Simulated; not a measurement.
# K2Cu2Hf2S6C, LDA: a self-consistent calculation at fixed positions

Program: an electronic-structure code (development build), plane waves with its own PAW datasets. The cell is a crystal's, with a point defect. It was generated, and needn't be a real material.

## Input

Lengths are in Å, energies in eV and positions fractional. Keys for the starting density, mixing and convergence are left out.

```yaml
crystal:
  lattice:
    - [3.849847, -0.027806, 0.000233]
    - [1.977331, -7.15785, -0.093243]
    - [-0.000612, -0.130147, -9.660409]
  atoms:
    - { symbol: K, position: [0.696305, 0.533563, 0.752074] }
    - { symbol: K, position: [0.282898, 0.497748, 0.246525] }
    - { symbol: Cu, position: [0.484665, 0.075066, 0.735467] }
    - { symbol: Cu, position: [0.536498, 0.936907, 0.247335] }
    - { symbol: Hf, position: [0.988397, 0.014331, 0.003507] }
    - { symbol: Hf, position: [0.975228, 0.008166, 0.506021] }
    - { symbol: S, position: [0.041663, 0.909633, 0.750753] }
    - { symbol: S, position: [0.93923, 0.135231, 0.245619] }
    - { symbol: S, position: [0.397541, 0.237098, 0.945512] }
    - { symbol: S, position: [0.636873, 0.746345, 0.437663] }
    - { symbol: S, position: [0.615128, 0.767628, 0.059105] }
    - { symbol: S, position: [0.368729, 0.261022, 0.565046] }
    - { symbol: C, position: [0.21409, 0.645085, 0.542749] }
kpoints:
  mp_grid: { grid: [5, 3, 2], shift: [0.5, 0.0, 0.0] }
magnetization:
  spin_polarized: false
scf:
  occupations: { method: fermi_dirac }
  lower_state_search: "off"
hamiltonian:
  pseudopotentials: { kind: paw }
  xc: lda
basis:
  ecutwfc: 420
```

## Result

- Free energy: -52526.6402 eV per cell, -4040.5108 eV per atom (its zero depends on the PAW datasets)
- Energy extrapolated to zero smearing: -52526.6000 eV per cell
- Valence electrons: 148
- k-points at the start of the run: 16
- Spin: not polarised

Electrons near each atom are the smooth valence density's integral over a sphere (radii in Å: K 1.40, Cu 1.40, Hf 1.40, S 1.32, C 1.06). The spheres may overlap, only waves up to 11 Å⁻¹ are summed, and the values aren't ionic charges.

| Atom | Electrons |
|---|---|
| K 1 | 7.85 |
| K 2 | 7.85 |
| Cu 3 | 19.18 |
| Cu 4 | 18.89 |
| Hf 5 | 23.97 |
| Hf 6 | 23.91 |
| S 7 | 5.59 |
| S 8 | 5.44 |
| S 9 | 5.40 |
| S 10 | 5.32 |
| S 11 | 5.40 |
| S 12 | 5.43 |
| C 13 | 3.22 |

Long-wave Fourier components of the smooth valence density, as its integral over the cell times exp(-iG·r), in electrons:

| h k l | d, Å | Re | Im |
|---|---|---|---|
| 0 0 1 | 9.658 | -4.36 | 1.30 |
| 0 1 0 | 7.141 | 70.6 | -1.36 |
| 0 1 1 | 5.816 | 15.2 | -2.66 |
| 0 1 -1 | 5.671 | -11.2 | -2.81 |
| 0 0 2 | 4.829 | 2.75 | -8.64 |
| 0 1 2 | 4.051 | 15.9 | -5.08 |
| 0 1 -2 | 3.952 | 17.1 | 4.12 |
| 1 1 0 | 3.731 | 8.86 | 7.04 |
| 1 0 0 | 3.703 | 1.53 | 4.27 |
| 0 2 0 | 3.571 | 55.9 | -11.5 |
| 1 1 1 | 3.488 | -3.92 | -3.08 |
| 1 1 -1 | 3.472 | 3.13 | -6.47 |
| 1 0 -1 | 3.466 | -0.09 | 1.69 |
| 1 0 1 | 3.450 | 0.09 | 0.78 |

This state isn't known to be the ground state.
